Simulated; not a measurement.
# Si4C4Ir4, r2SCAN: a self-consistent calculation at fixed positions

Program: an electronic-structure code (development build), plane waves with its own PAW datasets. The cell is a known structure type with other elements put in, at an estimated volume. It was generated, and needn't be a real material.

## Input

Lengths are in Å, energies in eV and positions fractional. Keys for the starting density, mixing and convergence are left out.

```yaml
crystal:
  lattice:
    - [0.0, 4.429964, 3.344065]
    - [0.0, -4.429964, 3.344065]
    - [5.116858, 0.0, -3.344065]
  atoms:
    - { symbol: Si, position: [0.698, 0.314, 0.966] }
    - { symbol: Si, position: [0.348, 0.732, 0.034] }
    - { symbol: Si, position: [0.482, 0.598, 0.534] }
    - { symbol: Si, position: [0.064, 0.948, 0.466] }
    - { symbol: C, position: [0.8667, 0.53984, 0.73014] }
    - { symbol: C, position: [0.8097, 0.13656, 0.26986] }
    - { symbol: C, position: [0.88656, 0.0597, 0.76986] }
    - { symbol: C, position: [0.28984, 0.1167, 0.23014] }
    - { symbol: Ir, position: [0.64864, 0.6168, 0.26544] }
    - { symbol: Ir, position: [0.35136, 0.3832, 0.73456] }
    - { symbol: Ir, position: [0.1332, 0.60136, 0.23456] }
    - { symbol: Ir, position: [0.3668, 0.89864, 0.76544] }
kpoints:
  mp_grid: { grid: [4, 4, 4], shift: [0.0, 0.0, 0.5] }
magnetization:
  spin_polarized: false
scf:
  occupations: { method: fermi_dirac }
  lower_state_search: "off"
hamiltonian:
  pseudopotentials: { kind: paw }
  xc: r2scan
basis:
  ecutwfc: 500
```

## Result

- Free energy: -51336.1285 eV per cell, -4278.0107 eV per atom (its zero depends on the PAW datasets)
- Energy extrapolated to zero smearing: -51336.0467 eV per cell
- Valence electrons: 100
- k-points at the start of the run: 15
- Spin: not polarised

Electrons near each atom are the smooth valence density's integral over a sphere (radii in Å: Si 1.40, C 1.06, Ir 1.40). The spheres may overlap, only waves up to 11 Å⁻¹ are summed, and the values aren't ionic charges.

| Atom | Electrons |
|---|---|
| Si 1 | 5.21 |
| Si 2 | 5.21 |
| Si 3 | 5.21 |
| Si 4 | 5.21 |
| C 5 | 3.20 |
| C 6 | 3.20 |
| C 7 | 3.20 |
| C 8 | 3.20 |
| Ir 9 | 16.86 |
| Ir 10 | 16.86 |
| Ir 11 | 16.86 |
| Ir 12 | 16.86 |

Long-wave Fourier components of the smooth valence density, as its integral over the cell times exp(-iG·r), in electrons:

| h k l | d, Å | Re | Im |
|---|---|---|---|
| 0 1 0 | 4.733 | -16.7 | 13.5 |
| 0 1 -1 | 4.733 | -13.5 | -16.7 |
| 1 0 0 | 4.733 | -13.5 | -16.7 |
| 1 0 -1 | 4.733 | -16.7 | 13.5 |
| 1 -1 1 | 3.349 | -7.59 | 0.00 |
| 1 -1 -1 | 3.349 | -7.59 | 0.00 |
| 0 1 1 | 2.874 | 11.7 | 12.2 |
| 0 1 -2 | 2.874 | 12.2 | -11.7 |
| 1 0 1 | 2.874 | 12.2 | -11.7 |
| 1 0 -2 | 2.874 | 11.7 | 12.2 |
| 1 1 0 | 2.799 | 0.30 | -1.80 |
| 1 1 -2 | 2.799 | 0.30 | -1.80 |
| 0 2 -1 | 2.669 | 34.3 | -2.73 |
| 2 0 -1 | 2.669 | 34.3 | -2.73 |

This state isn't known to be the ground state.
